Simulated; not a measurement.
# TiF3, r2SCAN0: a self-consistent calculation at fixed positions

Program: an electronic-structure code (development build), plane waves with its own PAW datasets. The system is an isolated atom, molecule or cluster in a periodic box.

## Input

Lengths are in Å, energies in eV and positions fractional. Keys for the starting density, mixing and convergence are left out.

```yaml
crystal:
  lattice:
    - [15.852596, 0.0, 0.0]
    - [0.0, 15.852596, 0.0]
    - [0.0, 0.0, 15.852596]
  atoms:
    - { symbol: Ti, position: [0.5, 0.5, 0.5], spin: 1 }
    - { symbol: F, position: [0.630328319, 0.5, 0.553541065] }
    - { symbol: F, position: [0.43483584, 0.612867635, 0.553541065] }
    - { symbol: F, position: [0.43483584, 0.387132365, 0.553541065] }
kpoints:
  mp_grid: { grid: [1, 1, 1], shift: [0, 0, 0] }
magnetization:
  spin_polarized: true
scf:
  occupations: { method: fermi_dirac, width: 0.0224 }
hamiltonian:
  pseudopotentials: { kind: paw }
  xc: r2scan0
basis:
  ecutwfc: 500
```

## Result

- Free energy: -4929.1764 eV per cell, -1232.2941 eV per atom (its zero depends on the PAW datasets)
- Valence electrons: 33
- k-points at the start of the run: 1
- Spin: collinear
- Total spin moment of the cell: about 1.0 μB

Electrons near each atom are the smooth valence density's integral over a sphere (radii in Å: Ti 1.40, F 0.96). The spheres may overlap, only waves up to 11 Å⁻¹ are summed, and the values aren't ionic charges. The spin moments are the program's own, from other spheres that don't overlap.

| Atom | Electrons | Spin moment, μB |
|---|---|---|
| Ti 1 | 10.02 | 0.87 |
| F 2 | 6.61 | -0.05 |
| F 3 | 6.61 | -0.05 |
| F 4 | 6.61 | -0.05 |

Long-wave Fourier components of the smooth valence density, as its integral over the cell times exp(-iG·r), in electrons:

| h k l | d, Å | Re | Im |
|---|---|---|---|
| 0 0 1 | 15.853 | -31.3 | 7.37 |
| 0 1 0 | 15.853 | -29.0 | 0.00 |
| 1 0 0 | 15.853 | -29.0 | -0.48 |
| 0 1 1 | 11.210 | 27.6 | -6.13 |
| 0 1 -1 | 11.210 | 27.6 | 6.13 |
| 1 0 1 | 11.210 | 27.7 | -5.68 |
| 1 0 -1 | 11.210 | 27.4 | 6.58 |
| 1 1 0 | 11.210 | 25.4 | -0.92 |
| 1 -1 0 | 11.210 | 25.4 | -0.92 |
| 1 1 1 | 9.152 | -23.9 | 5.87 |
| 1 1 -1 | 9.152 | -24.5 | -4.16 |
| 1 -1 1 | 9.152 | -23.9 | 5.87 |
| 1 -1 -1 | 9.152 | -24.5 | -4.16 |
| 0 0 2 | 7.926 | 26.7 | -13.4 |

This state isn't known to be the ground state.
